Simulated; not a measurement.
# Bi2Ba2Ag2SrCd2Sb2, a composed functional: a self-consistent calculation at fixed positions

Program: an electronic-structure code (development build), plane waves with its own PAW datasets. The cell is a stack of two films. It was generated, and needn't be a real material.

## Input

Lengths are in Å, energies in eV and positions fractional. Keys for the starting density, mixing and convergence are left out.

```yaml
crystal:
  lattice:
    - [8.469985, -0.369056, -0.085607]
    - [-0.210149, 4.770783, -0.045497]
    - [-0.092974, -0.086775, 9.582457]
  atoms:
    - { symbol: Bi, position: [0.412068, 0.379815, 0.421627] }
    - { symbol: Bi, position: [0.922433, 0.357235, 0.112252] }
    - { symbol: Ba, position: [0.943181, 0.410243, 0.432943] }
    - { symbol: Ba, position: [0.414423, 0.395106, 0.094621] }
    - { symbol: Ag, position: [0.681804, 0.887723, 0.250261] }
    - { symbol: Ag, position: [0.178862, 0.874278, 0.264211] }
    - { symbol: Sr, position: [0.518172, 0.423649, 0.731819] }
    - { symbol: Cd, position: [0.143717, 0.915087, 0.848988] }
    - { symbol: Cd, position: [0.876215, 0.883729, 0.605732] }
    - { symbol: Sb, position: [0.766883, 0.942913, 0.880172] }
    - { symbol: Sb, position: [0.241377, 0.93891, 0.588321] }
kpoints:
  mp_grid: { grid: [2, 4, 2], shift: [0.0, 0.5, 0.5] }
magnetization:
  spin_polarized: false
scf:
  occupations: { method: fermi_dirac }
  lower_state_search: "off"
hamiltonian:
  pseudopotentials: { kind: paw }
  xc: { exchange: b88, correlation: vwn5 }
basis:
  ecutwfc: 420
```

## Result

- Free energy: -85868.4844 eV per cell, -7806.2259 eV per atom (its zero depends on the PAW datasets)
- Energy extrapolated to zero smearing: -85868.3680 eV per cell
- Valence electrons: 168
- k-points at the start of the run: 8
- Spin: not polarised

Electrons near each atom are the smooth valence density's integral over a sphere (radii in Å: Bi 1.40, Ba 1.40, Ag 1.40, Sr 1.40, Cd 1.40, Sb 1.40). The spheres may overlap, only waves up to 11 Å⁻¹ are summed, and the values aren't ionic charges.

| Atom | Electrons |
|---|---|
| Bi 1 | 12.94 |
| Bi 2 | 12.82 |
| Ba 3 | 7.49 |
| Ba 4 | 7.40 |
| Ag 5 | 17.94 |
| Ag 6 | 17.97 |
| Sr 7 | 8.05 |
| Cd 8 | 18.73 |
| Cd 9 | 18.88 |
| Sb 10 | 13.11 |
| Sb 11 | 13.20 |

Long-wave Fourier components of the smooth valence density, as its integral over the cell times exp(-iG·r), in electrons:

| h k l | d, Å | Re | Im |
|---|---|---|---|
| 0 0 1 | 9.580 | -10.7 | -7.14 |
| 1 0 0 | 8.444 | 20.1 | -2.58 |
| 1 0 -1 | 6.402 | 2.97 | -0.21 |
| 1 0 1 | 6.269 | 4.20 | 17.3 |
| 0 0 2 | 4.790 | -19.4 | -0.58 |
| 0 1 0 | 4.756 | 41.1 | 23.3 |
| 1 -1 0 | 4.309 | 24.9 | -16.6 |
| 0 1 -1 | 4.294 | 6.11 | -20.9 |
| 0 1 1 | 4.227 | -6.89 | 10.7 |
| 2 0 0 | 4.222 | -21.7 | 3.25 |
| 1 0 -2 | 4.204 | -5.55 | 6.46 |
| 1 0 2 | 4.129 | 13.7 | -7.51 |
| 1 1 0 | 3.997 | 23.2 | 14.9 |
| 1 -1 1 | 3.941 | 4.48 | 30.2 |

This state isn't known to be the ground state.
